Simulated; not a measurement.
# Se2CrAg, PBE with spin-orbit coupling: a self-consistent calculation at fixed positions

Program: an electronic-structure code (development build), plane waves with its own PAW datasets. The cell is a crystal's, with a point defect. It was generated, and needn't be a real material.

## Input

Lengths are in Å, energies in eV and positions fractional. Keys for the starting density, mixing and convergence are left out.

```yaml
crystal:
  lattice:
    - [1.812751, 3.095683, 0.036992]
    - [-1.81319, 3.095937, -0.04587]
    - [0.159404, -2.073726, 6.900352]
  atoms:
    - { symbol: Se, position: [0.162365, 0.149575, 0.452467] }
    - { symbol: Cr, position: [0.97313, 0.989765, 0.964578], spin: 3, spin_axis: [0.02212, -0.28774, 0.95745] }
    - { symbol: Ag, position: [0.283829, 0.204524, 0.790305] }
    - { symbol: Se, position: [0.733175, 0.74126, 0.168283] }
kpoints:
  mp_grid: { grid: [6, 6, 3], shift: [0.0, 0.0, 0.5] }
magnetization:
  noncollinear: true
  spin_orbit: true
scf:
  occupations: { method: fermi_dirac }
hamiltonian:
  pseudopotentials: { kind: paw_fr }
  xc: pbe
basis:
  ecutwfc: 420
```

## Result

- Free energy: -21906.4685 eV per cell, -5476.6171 eV per atom (its zero depends on the PAW datasets)
- Energy extrapolated to zero smearing: -21906.4124 eV per cell
- Valence electrons: 65
- k-points at the start of the run: 108
- Spin: spinor wavefunctions
- Total spin moment of the cell: about (-0.5, 0.0, 3.1) μB

Electrons near each atom are the smooth valence density's integral over a sphere (radii in Å: Se 1.40, Cr 1.40, Ag 1.40). The spheres may overlap, only waves up to 11 Å⁻¹ are summed, and the values aren't ionic charges. The spin moments are the program's own, under a smooth weight round each atom that overlaps its neighbours', so an atom can show some of a neighbour's spin and they needn't add up to the total.

| Atom | Electrons | Spin moment (x, y, z), μB |
|---|---|---|
| Se 1 | 14.92 | 0.00, 0.00, 0.05 |
| Cr 2 | 13.65 | -0.40, 0.03, 2.59 |
| Ag 3 | 18.42 | -0.02, 0.00, 0.15 |
| Se 4 | 15.08 | 0.00, 0.00, -0.03 |

Long-wave Fourier components of the smooth valence density, as the integral over the cell of the density times exp(-iG·r), in electrons:

| h k l | d, Å | Re | Im |
|---|---|---|---|
| 0 0 1 | 6.892 | 9.97 | 2.56 |
| 0 0 2 | 3.446 | 0.99 | 7.60 |
| 1 0 0 | 3.109 | 11.3 | -9.38 |
| 0 1 0 | 3.073 | 18.9 | -9.53 |
| 1 1 -1 | 3.063 | 8.54 | 10.4 |
| 0 1 -1 | 3.028 | -14.8 | 7.12 |
| 1 1 0 | 2.963 | -18.1 | -10.4 |
| 1 0 -1 | 2.962 | -15.7 | 13.7 |
| 1 0 1 | 2.722 | 19.2 | 10.7 |
| 1 1 -2 | 2.659 | 16.1 | -8.61 |
| 0 1 1 | 2.628 | 19.9 | 14.0 |
| 0 1 -2 | 2.545 | -7.74 | -10.4 |
| 1 1 1 | 2.475 | 0.32 | 9.81 |
| 1 0 -2 | 2.450 | -3.23 | -7.04 |

This state isn't known to be the ground state.
